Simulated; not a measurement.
# GdB2Ru3, PBE: a self-consistent calculation at fixed positions

Program: an electronic-structure code (development build), plane waves with its own PAW datasets. The cell matches entry 4331424 of the Crystallography Open Database, at 1.033 times its volume per atom.

## Input

Lengths are in Å, energies in eV and positions fractional. Keys for the starting density, mixing and convergence are left out.

```yaml
crystal:
  lattice:
    - [5.552061, 0.0, 0.0]
    - [-2.776031, 4.808229, 0.0]
    - [0.0, 0.0, 3.056514]
  atoms:
    - { symbol: Gd, position: [0.0, 0.0, 0.0] }
    - { symbol: B, position: [0.3333, 0.6667, 0.0] }
    - { symbol: B, position: [0.6666, 0.3333, 0.0] }
    - { symbol: Ru, position: [0.5, 0.0, 0.5] }
    - { symbol: Ru, position: [0.5, 0.5, 0.5] }
    - { symbol: Ru, position: [0.0, 0.5, 0.5] }
kpoints:
  mp_grid: { grid: [4, 4, 6], shift: [0.0, 0.0, 0.5] }
magnetization:
  spin_polarized: false
scf:
  occupations: { method: fermi_dirac }
  lower_state_search: "off"
hamiltonian:
  pseudopotentials: { kind: paw }
  xc: pbe
basis:
  ecutwfc: 420
```

## Result

- Free energy: -27275.8061 eV per cell, -4545.9677 eV per atom (its zero depends on the PAW datasets)
- Energy extrapolated to zero smearing: -27275.4037 eV per cell
- Valence electrons: 72
- k-points at the start of the run: 21
- Spin: not polarised

Electrons near each atom are the smooth valence density's integral over a sphere (radii in Å: Gd 1.40, B 1.15, Ru 1.40). The spheres may overlap, only waves up to 11 Å⁻¹ are summed, and the values aren't ionic charges.

| Atom | Electrons |
|---|---|
| Gd 1 | 15.92 |
| B 2 | 3.08 |
| B 3 | 3.08 |
| Ru 4 | 15.41 |
| Ru 5 | 15.41 |
| Ru 6 | 15.41 |

Long-wave Fourier components of the smooth valence density, as its integral over the cell times exp(-iG·r), in electrons:

| h k l | d, Å | Re | Im |
|---|---|---|---|
| 0 1 0 | 4.808 | -1.02 | 0.00 |
| 1 0 0 | 4.808 | -1.02 | 0.00 |
| 1 -1 0 | 4.808 | -1.02 | 0.00 |
| 0 0 1 | 3.057 | -15.9 | 0.00 |
| 1 1 0 | 2.776 | 3.08 | 0.00 |
| 1 -2 0 | 2.776 | 3.08 | 0.00 |
| 2 -1 0 | 2.776 | 3.08 | 0.00 |
| 0 1 1 | 2.579 | 16.3 | 0.00 |
| 0 1 -1 | 2.579 | 16.3 | 0.00 |
| 1 0 1 | 2.579 | 16.3 | 0.00 |
| 1 0 -1 | 2.579 | 16.3 | 0.00 |
| 1 -1 1 | 2.579 | 16.3 | 0.00 |
| 1 -1 -1 | 2.579 | 16.3 | 0.00 |
| 0 2 0 | 2.404 | 30.1 | 0.00 |

This state isn't known to be the ground state.
